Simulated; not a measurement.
# NiCr2Se4, PBE: a self-consistent calculation at fixed positions

Program: an electronic-structure code (development build), plane waves with its own PAW datasets. The cell is a known structure type with other elements put in, then strained and with its atoms displaced. It was generated, and needn't be a real material.

## Input

Lengths are in Å, energies in eV and positions fractional. Keys for the starting density, mixing and convergence are left out.

```yaml
crystal:
  lattice:
    - [0.043205, 3.574072, 0.057202]
    - [6.12183, 0.075041, 0.152987]
    - [-3.077551, 1.657659, -5.760972]
  atoms:
    - { symbol: Ni, position: [0.488674, 0.50621, 0.02417] }
    - { symbol: Cr, position: [0.281015, 0.754558, 0.502415] }
    - { symbol: Cr, position: [0.788212, 0.202736, 0.477301] }
    - { symbol: Se, position: [0.853197, 0.483714, 0.284949] }
    - { symbol: Se, position: [0.135261, 0.528761, 0.744035] }
    - { symbol: Se, position: [0.409488, 0.968489, 0.251668] }
    - { symbol: Se, position: [0.592986, 0.052447, 0.774802] }
kpoints:
  mp_grid: { grid: [5, 4, 3], shift: [0.5, 0.0, 0.0] }
magnetization:
  spin_polarized: false
scf:
  occupations: { method: fermi_dirac }
  lower_state_search: "off"
hamiltonian:
  pseudopotentials: { kind: paw }
  xc: pbe
basis:
  ecutwfc: 420
```

## Result

- Free energy: -34472.6954 eV per cell, -4924.6708 eV per atom (its zero depends on the PAW datasets)
- Energy extrapolated to zero smearing: -34472.5177 eV per cell
- Valence electrons: 110
- k-points at the start of the run: 31
- Spin: not polarised

Electrons near each atom are the smooth valence density's integral over a sphere (radii in Å: Ni 1.38, Cr 1.40, Se 1.40). The spheres may overlap, only waves up to 11 Å⁻¹ are summed, and the values aren't ionic charges.

| Atom | Electrons |
|---|---|
| Ni 1 | 17.63 |
| Cr 2 | 13.57 |
| Cr 3 | 13.58 |
| Se 4 | 15.25 |
| Se 5 | 15.05 |
| Se 6 | 15.27 |
| Se 7 | 15.08 |

Long-wave Fourier components of the smooth valence density, as its integral over the cell times exp(-iG·r), in electrons:

| h k l | d, Å | Re | Im |
|---|---|---|---|
| 0 0 1 | 5.708 | -9.75 | -3.87 |
| 0 1 -1 | 5.465 | -16.1 | -1.68 |
| 0 1 0 | 5.325 | -13.1 | 0.48 |
| 1 0 0 | 3.440 | -18.8 | -0.44 |
| 1 0 1 | 3.379 | -11.1 | 1.39 |
| 0 1 -2 | 3.278 | -15.3 | -3.01 |
| 0 1 1 | 3.187 | -11.2 | 0.68 |
| 1 1 0 | 3.117 | 6.50 | -0.02 |
| 0 2 -1 | 3.060 | 13.3 | 5.17 |
| 1 -1 1 | 3.054 | 10.8 | -5.57 |
| 0 0 2 | 2.854 | -10.1 | 5.46 |
| 1 1 -1 | 2.787 | 28.5 | 6.87 |
| 0 2 -2 | 2.732 | -40.8 | -2.01 |
| 1 -1 0 | 2.705 | -37.2 | 5.13 |

This state isn't known to be the ground state.
